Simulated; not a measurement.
# Lu2Sr2Cu2Se6, PBE: a self-consistent calculation at fixed positions

Program: an electronic-structure code (development build), plane waves with its own PAW datasets. The cell is a known structure type with other elements put in, at an estimated volume. It was generated, and needn't be a real material.

## Input

Lengths are in Å, energies in eV and positions fractional. Keys for the starting density, mixing and convergence are left out.

```yaml
crystal:
  lattice:
    - [4.024701, 0.0, 0.0]
    - [2.012351, -6.66338, 0.0]
    - [0.0, 0.0, -10.311815]
  atoms:
    - { symbol: Lu, position: [0.0, 0.0, 0.0] }
    - { symbol: Lu, position: [0.0, 0.0, 0.5] }
    - { symbol: Sr, position: [0.74784, 0.50432, 0.75] }
    - { symbol: Sr, position: [0.25216, 0.49568, 0.25] }
    - { symbol: Cu, position: [0.47066, 0.05868, 0.75] }
    - { symbol: Cu, position: [0.52934, 0.94132, 0.25] }
    - { symbol: Se, position: [0.36458, 0.27084, 0.9363] }
    - { symbol: Se, position: [0.63542, 0.72916, 0.4363] }
    - { symbol: Se, position: [0.63542, 0.72916, 0.0637] }
    - { symbol: Se, position: [0.36458, 0.27084, 0.5637] }
    - { symbol: Se, position: [0.0758, 0.8484, 0.75] }
    - { symbol: Se, position: [0.9242, 0.1516, 0.25] }
kpoints:
  mp_grid: { grid: [5, 3, 2], shift: [0.0, 0.5, 0.5] }
magnetization:
  spin_polarized: false
scf:
  occupations: { method: fermi_dirac }
  lower_state_search: "off"
hamiltonian:
  pseudopotentials: { kind: paw }
  xc: pbe
basis:
  ecutwfc: 420
```

## Result

- Free energy: -82636.0757 eV per cell, -6886.3396 eV per atom (its zero depends on the PAW datasets)
- Energy extrapolated to zero smearing: -82636.0753 eV per cell
- Valence electrons: 204
- k-points at the start of the run: 8
- Spin: not polarised

Electrons near each atom are the smooth valence density's integral over a sphere (radii in Å: Lu 1.40, Sr 1.40, Cu 1.40, Se 1.40). The spheres may overlap, only waves up to 11 Å⁻¹ are summed, and the values aren't ionic charges.

| Atom | Electrons |
|---|---|
| Lu 1 | 22.89 |
| Lu 2 | 22.89 |
| Sr 3 | 8.06 |
| Sr 4 | 8.06 |
| Cu 5 | 18.73 |
| Cu 6 | 18.73 |
| Se 7 | 15.17 |
| Se 8 | 15.17 |
| Se 9 | 15.17 |
| Se 10 | 15.17 |
| Se 11 | 15.26 |
| Se 12 | 15.26 |

Long-wave Fourier components of the smooth valence density, as its integral over the cell times exp(-iG·r), in electrons:

| h k l | d, Å | Re | Im |
|---|---|---|---|
| 0 1 0 | 6.663 | 71.7 | 0.00 |
| 0 1 1 | 5.597 | 11.0 | 0.00 |
| 0 1 -1 | 5.597 | -11.0 | 0.00 |
| 0 0 2 | 5.156 | 5.04 | 0.00 |
| 0 1 2 | 4.078 | 2.16 | 0.00 |
| 0 1 -2 | 4.078 | 2.16 | 0.00 |
| 1 0 0 | 3.853 | -3.68 | 0.00 |
| 1 1 0 | 3.853 | -3.68 | 0.00 |
| 1 1 1 | 3.609 | -20.1 | 0.00 |
| 1 1 -1 | 3.609 | 20.1 | 0.00 |
| 1 0 1 | 3.609 | 20.1 | 0.00 |
| 1 0 -1 | 3.609 | -20.1 | 0.00 |
| 0 2 0 | 3.332 | 16.4 | 0.00 |
| 0 2 1 | 3.170 | -5.40 | 0.00 |

This state isn't known to be the ground state.
